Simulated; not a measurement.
# Ir4S8, PBE: a self-consistent calculation at fixed positions

Program: an electronic-structure code (development build), plane waves with its own PAW datasets. The cell is a known structure type with other elements put in, then strained and with its atoms displaced. It was generated, and needn't be a real material.

## Input

Lengths are in Å, energies in eV and positions fractional. Keys for the starting density, mixing and convergence are left out.

```yaml
crystal:
  lattice:
    - [6.618499, -0.009804, -0.020162]
    - [-0.009804, 6.721611, -0.066793]
    - [-0.020162, -0.066793, 6.763646]
  atoms:
    - { symbol: Ir, position: [0.973951, 0.983779, 0.995774] }
    - { symbol: Ir, position: [0.487235, 0.000944, 0.500316] }
    - { symbol: Ir, position: [0.527917, 0.495968, 0.961771] }
    - { symbol: Ir, position: [0.982731, 0.516701, 0.491159] }
    - { symbol: S, position: [0.587126, 0.583801, 0.657532] }
    - { symbol: S, position: [0.85594, 0.369649, 0.128148] }
    - { symbol: S, position: [0.122644, 0.900891, 0.412638] }
    - { symbol: S, position: [0.341368, 0.153259, 0.88342] }
    - { symbol: S, position: [0.363121, 0.361394, 0.382488] }
    - { symbol: S, position: [0.120772, 0.622049, 0.921583] }
    - { symbol: S, position: [0.844016, 0.131641, 0.627832] }
    - { symbol: S, position: [0.616517, 0.870408, 0.119549] }
kpoints:
  mp_grid: { grid: [3, 3, 3], shift: [0.0, 0.5, 0.0] }
magnetization:
  spin_polarized: false
scf:
  occupations: { method: fermi_dirac }
  lower_state_search: "off"
hamiltonian:
  pseudopotentials: { kind: paw }
  xc: pbe
basis:
  ecutwfc: 420
```

## Result

- Free energy: -54947.3967 eV per cell, -4578.9497 eV per atom (its zero depends on the PAW datasets)
- Energy extrapolated to zero smearing: -54947.2090 eV per cell
- Valence electrons: 116
- k-points at the start of the run: 14
- Spin: not polarised

Electrons near each atom are the smooth valence density's integral over a sphere (radii in Å: Ir 1.40, S 1.32). The spheres may overlap, only waves up to 11 Å⁻¹ are summed, and the values aren't ionic charges.

| Atom | Electrons |
|---|---|
| Ir 1 | 15.35 |
| Ir 2 | 15.38 |
| Ir 3 | 15.65 |
| Ir 4 | 15.29 |
| S 5 | 5.18 |
| S 6 | 4.95 |
| S 7 | 4.92 |
| S 8 | 4.92 |
| S 9 | 4.90 |
| S 10 | 4.89 |
| S 11 | 4.92 |
| S 12 | 4.93 |

Long-wave Fourier components of the smooth valence density, as its integral over the cell times exp(-iG·r), in electrons:

| h k l | d, Å | Re | Im |
|---|---|---|---|
| 0 0 1 | 6.763 | 0.66 | 3.69 |
| 0 1 0 | 6.721 | -0.77 | -0.11 |
| 1 0 0 | 6.618 | -0.85 | 4.57 |
| 0 1 -1 | 4.815 | -1.92 | 3.93 |
| 1 0 -1 | 4.745 | 1.25 | 8.96 |
| 1 -1 0 | 4.723 | 1.24 | -6.14 |
| 0 1 1 | 4.720 | -0.85 | -1.62 |
| 1 0 1 | 4.716 | 0.25 | 0.08 |
| 1 1 0 | 4.708 | 1.01 | 0.56 |
| 1 1 -1 | 3.898 | 36.1 | -3.98 |
| 1 -1 1 | 3.890 | 38.7 | 7.82 |
| 1 -1 -1 | 3.855 | 37.4 | -2.68 |
| 1 1 1 | 3.832 | 36.4 | 7.70 |
| 0 0 2 | 3.381 | 44.8 | 6.35 |

This state isn't known to be the ground state.
